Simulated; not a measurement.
# Si6Te4Li6, PBE: a self-consistent calculation at fixed positions

Program: an electronic-structure code (development build), plane waves with its own PAW datasets. The cell is a known structure type with other elements put in, at an estimated volume. It was generated, and needn't be a real material.

## Input

Lengths are in Å, energies in eV and positions fractional. Keys for the starting density, mixing and convergence are left out.

```yaml
crystal:
  lattice:
    - [6.516499, 0.0, 0.0]
    - [0.0, 6.516499, 0.0]
    - [0.0, 0.0, 6.633807]
  atoms:
    - { symbol: Si, position: [0.25, 0.25, 0.25] }
    - { symbol: Si, position: [0.25, 0.25, 0.75] }
    - { symbol: Si, position: [0.75, 0.75, 0.75] }
    - { symbol: Si, position: [0.75, 0.75, 0.25] }
    - { symbol: Te, position: [0.0, 0.0, 0.0] }
    - { symbol: Te, position: [0.5, 0.0, 0.5] }
    - { symbol: Te, position: [0.5, 0.5, 0.0] }
    - { symbol: Te, position: [0.0, 0.5, 0.5] }
    - { symbol: Li, position: [0.0, 0.0, 0.5] }
    - { symbol: Li, position: [0.5, 0.0, 0.0] }
    - { symbol: Li, position: [0.5, 0.5, 0.5] }
    - { symbol: Li, position: [0.0, 0.5, 0.0] }
    - { symbol: Si, position: [0.25, 0.75, 0.25] }
    - { symbol: Si, position: [0.75, 0.25, 0.75] }
    - { symbol: Li, position: [0.75, 0.25, 0.25] }
    - { symbol: Li, position: [0.25, 0.75, 0.75] }
kpoints:
  mp_grid: { grid: [3, 3, 3], shift: [0.5, 0.5, 0.5] }
magnetization:
  spin_polarized: false
scf:
  occupations: { method: fermi_dirac }
  lower_state_search: "off"
hamiltonian:
  pseudopotentials: { kind: paw }
  xc: pbe
basis:
  ecutwfc: 420
```

## Result

- Free energy: -32958.5146 eV per cell, -2059.9072 eV per atom (its zero depends on the PAW datasets)
- Energy extrapolated to zero smearing: -32958.4095 eV per cell
- Valence electrons: 106
- k-points at the start of the run: 6
- Spin: not polarised

Electrons near each atom are the smooth valence density's integral over a sphere (radii in Å: Si 1.40, Te 1.40, Li 1.40). The spheres may overlap, only waves up to 11 Å⁻¹ are summed, and the values aren't ionic charges.

| Atom | Electrons |
|---|---|
| Si 1 | 3.14 |
| Si 2 | 3.14 |
| Si 3 | 3.14 |
| Si 4 | 3.14 |
| Te 5 | 14.12 |
| Te 6 | 14.12 |
| Te 7 | 14.12 |
| Te 8 | 14.12 |
| Li 9 | 2.74 |
| Li 10 | 2.74 |
| Li 11 | 2.74 |
| Li 12 | 2.74 |
| Si 13 | 3.13 |
| Si 14 | 3.13 |
| Li 15 | 2.70 |
| Li 16 | 2.70 |

Long-wave Fourier components of the smooth valence density, as its integral over the cell times exp(-iG·r), in electrons:

| h k l | d, Å | Re | Im |
|---|---|---|---|
| 0 1 1 | 4.649 | 0.23 | 0.00 |
| 0 1 -1 | 4.649 | -0.23 | 0.00 |
| 1 0 1 | 4.649 | -0.23 | 0.00 |
| 1 0 -1 | 4.649 | 0.23 | 0.00 |
| 1 1 0 | 4.608 | -0.22 | 0.00 |
| 1 -1 0 | 4.608 | 0.22 | 0.00 |
| 1 1 1 | 3.784 | 36.1 | 0.00 |
| 1 1 -1 | 3.784 | 36.1 | 0.00 |
| 1 -1 1 | 3.784 | 36.1 | 0.00 |
| 1 -1 -1 | 3.784 | 36.1 | 0.00 |
| 0 0 2 | 3.317 | 36.3 | 0.00 |
| 0 2 0 | 3.258 | 36.0 | 0.00 |
| 2 0 0 | 3.258 | 36.0 | 0.00 |
| 1 1 2 | 2.692 | -1.96 | 0.00 |

This state isn't known to be the ground state.
